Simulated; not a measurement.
# CrCsP2S7, PBE: a self-consistent calculation at fixed positions

Program: an electronic-structure code (development build), plane waves with its own PAW datasets. The cell is a known structure type with other elements put in, then strained and with its atoms displaced. It was generated, and needn't be a real material.

## Input

Lengths are in Å, energies in eV and positions fractional. Keys for the starting density, mixing and convergence are left out.

```yaml
crystal:
  lattice:
    - [4.474653, 5.018478, 0.075207]
    - [4.366568, -4.922461, 0.030153]
    - [0.831757, -0.019479, -6.529853]
  atoms:
    - { symbol: Cr, position: [0.508175, 0.511599, 0.001657] }
    - { symbol: Cs, position: [0.09218, 0.879153, 0.508023] }
    - { symbol: P, position: [0.047577, 0.348159, 0.935666] }
    - { symbol: P, position: [0.642267, 0.939822, 0.070363] }
    - { symbol: S, position: [0.813139, 0.472352, 0.784537] }
    - { symbol: S, position: [0.533196, 0.178993, 0.237431] }
    - { symbol: S, position: [0.514677, 0.858912, 0.820004] }
    - { symbol: S, position: [0.150102, 0.498252, 0.175054] }
    - { symbol: S, position: [0.30928, 0.371466, 0.711429] }
    - { symbol: S, position: [0.639229, 0.688324, 0.2964] }
    - { symbol: S, position: [0.974617, 0.018461, 0.004635] }
kpoints:
  mp_grid: { grid: [3, 3, 3], shift: [0.5, 0.0, 0.5] }
magnetization:
  spin_polarized: false
scf:
  occupations: { method: fermi_dirac }
  lower_state_search: "off"
hamiltonian:
  pseudopotentials: { kind: paw }
  xc: pbe
basis:
  ecutwfc: 420
```

## Result

- Free energy: -16878.4007 eV per cell, -1534.4001 eV per atom (its zero depends on the PAW datasets)
- Energy extrapolated to zero smearing: -16878.2290 eV per cell
- Valence electrons: 75
- k-points at the start of the run: 14
- Spin: not polarised

Electrons near each atom are the smooth valence density's integral over a sphere (radii in Å: Cr 1.40, Cs 1.40, P 1.39, S 1.32). The spheres may overlap, only waves up to 11 Å⁻¹ are summed, and the values aren't ionic charges.

| Atom | Electrons |
|---|---|
| Cr 1 | 13.08 |
| Cs 2 | 6.69 |
| P 3 | 5.13 |
| P 4 | 5.20 |
| S 5 | 5.33 |
| S 6 | 5.27 |
| S 7 | 5.44 |
| S 8 | 5.38 |
| S 9 | 5.23 |
| S 10 | 5.30 |
| S 11 | 5.38 |

Long-wave Fourier components of the smooth valence density, as its integral over the cell times exp(-iG·r), in electrons:

| h k l | d, Å | Re | Im |
|---|---|---|---|
| 1 0 0 | 6.656 | -10.7 | 0.81 |
| 0 0 1 | 6.539 | 21.1 | -0.06 |
| 0 1 0 | 6.508 | -11.3 | 2.72 |
| 1 -1 0 | 4.969 | 13.4 | 5.06 |
| 1 0 1 | 4.866 | -8.40 | 8.40 |
| 0 1 1 | 4.837 | -8.91 | -7.11 |
| 1 0 -1 | 4.486 | -12.4 | 1.96 |
| 0 1 -1 | 4.417 | -12.3 | -1.19 |
| 1 1 0 | 4.391 | 4.56 | -0.13 |
| 1 -1 -1 | 3.973 | 7.53 | 11.1 |
| 1 -1 1 | 3.940 | 7.71 | 11.3 |
| 1 1 1 | 3.856 | 11.2 | -2.37 |
| 1 1 -1 | 3.466 | -0.80 | -2.18 |
| 2 0 0 | 3.328 | 15.2 | -9.83 |

This state isn't known to be the ground state.
